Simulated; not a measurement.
# Sb4Te6, PBEsol: a self-consistent calculation at fixed positions

Program: an electronic-structure code (development build), plane waves with its own PAW datasets. The cell is a known structure type with other elements put in, then strained and with its atoms displaced. It was generated, and needn't be a real material.

## Input

Lengths are in Å, energies in eV and positions fractional. Keys for the starting density, mixing and convergence are left out.

```yaml
crystal:
  lattice:
    - [0.004352, 4.009983, -0.013163]
    - [7.103778, -1.997221, 0.01185]
    - [0.857173, 0.033232, -9.70651]
  atoms:
    - { symbol: Sb, position: [0.643265, 0.259807, 0.547466] }
    - { symbol: Sb, position: [0.444194, 0.793721, 0.424831] }
    - { symbol: Sb, position: [0.265187, 0.373121, 0.839774] }
    - { symbol: Sb, position: [0.78026, 0.610162, 0.124921] }
    - { symbol: Te, position: [0.087538, 0.092665, 0.701114] }
    - { symbol: Te, position: [0.940517, 0.99713, 0.260882] }
    - { symbol: Te, position: [0.796842, 0.550991, 0.640564] }
    - { symbol: Te, position: [0.227083, 0.440701, 0.326259] }
    - { symbol: Te, position: [0.336218, 0.716873, 0.960301] }
    - { symbol: Te, position: [0.613638, 0.212759, 0.031398] }
kpoints:
  mp_grid: { grid: [5, 3, 2], shift: [0.5, 0.5, 0.0] }
magnetization:
  spin_polarized: false
scf:
  occupations: { method: fermi_dirac }
  lower_state_search: "off"
hamiltonian:
  pseudopotentials: { kind: paw }
  xc: pbesol
basis:
  ecutwfc: 420
```

## Result

- Free energy: -67037.4697 eV per cell, -6703.7470 eV per atom (its zero depends on the PAW datasets)
- Energy extrapolated to zero smearing: -67037.4516 eV per cell
- Valence electrons: 156
- k-points at the start of the run: 16
- Spin: not polarised

Electrons near each atom are the smooth valence density's integral over a sphere (radii in Å: Sb 1.40, Te 1.40). The spheres may overlap, only waves up to 11 Å⁻¹ are summed, and the values aren't ionic charges.

| Atom | Electrons |
|---|---|
| Sb 1 | 13.46 |
| Sb 2 | 13.12 |
| Sb 3 | 13.32 |
| Sb 4 | 13.21 |
| Te 5 | 14.36 |
| Te 6 | 14.15 |
| Te 7 | 14.42 |
| Te 8 | 14.18 |
| Te 9 | 14.31 |
| Te 10 | 14.12 |

Long-wave Fourier components of the smooth valence density, as the integral over the cell of the density times exp(-iG·r), in electrons:

| h k l | d, Å | Re | Im |
|---|---|---|---|
| 0 0 1 | 9.707 | -1.22 | -1.96 |
| 0 1 0 | 7.079 | -17.1 | -9.70 |
| 0 1 1 | 5.973 | 12.6 | -1.33 |
| 0 1 -1 | 5.496 | -19.9 | 8.79 |
| 0 0 2 | 4.854 | 1.87 | -4.60 |
| 0 1 2 | 4.176 | -13.4 | 6.89 |
| 1 0 0 | 3.860 | -4.82 | 0.02 |
| 1 -1 0 | 3.857 | 6.46 | 3.99 |
| 0 1 -2 | 3.849 | 0.78 | 6.47 |
| 1 0 1 | 3.624 | 2.90 | -4.78 |
| 1 -1 -1 | 3.606 | -13.5 | -2.75 |
| 1 -1 1 | 3.563 | 10.5 | 0.62 |
| 1 0 -1 | 3.550 | -11.3 | -5.39 |
| 0 2 0 | 3.539 | -4.76 | -11.0 |

This state isn't known to be the ground state.
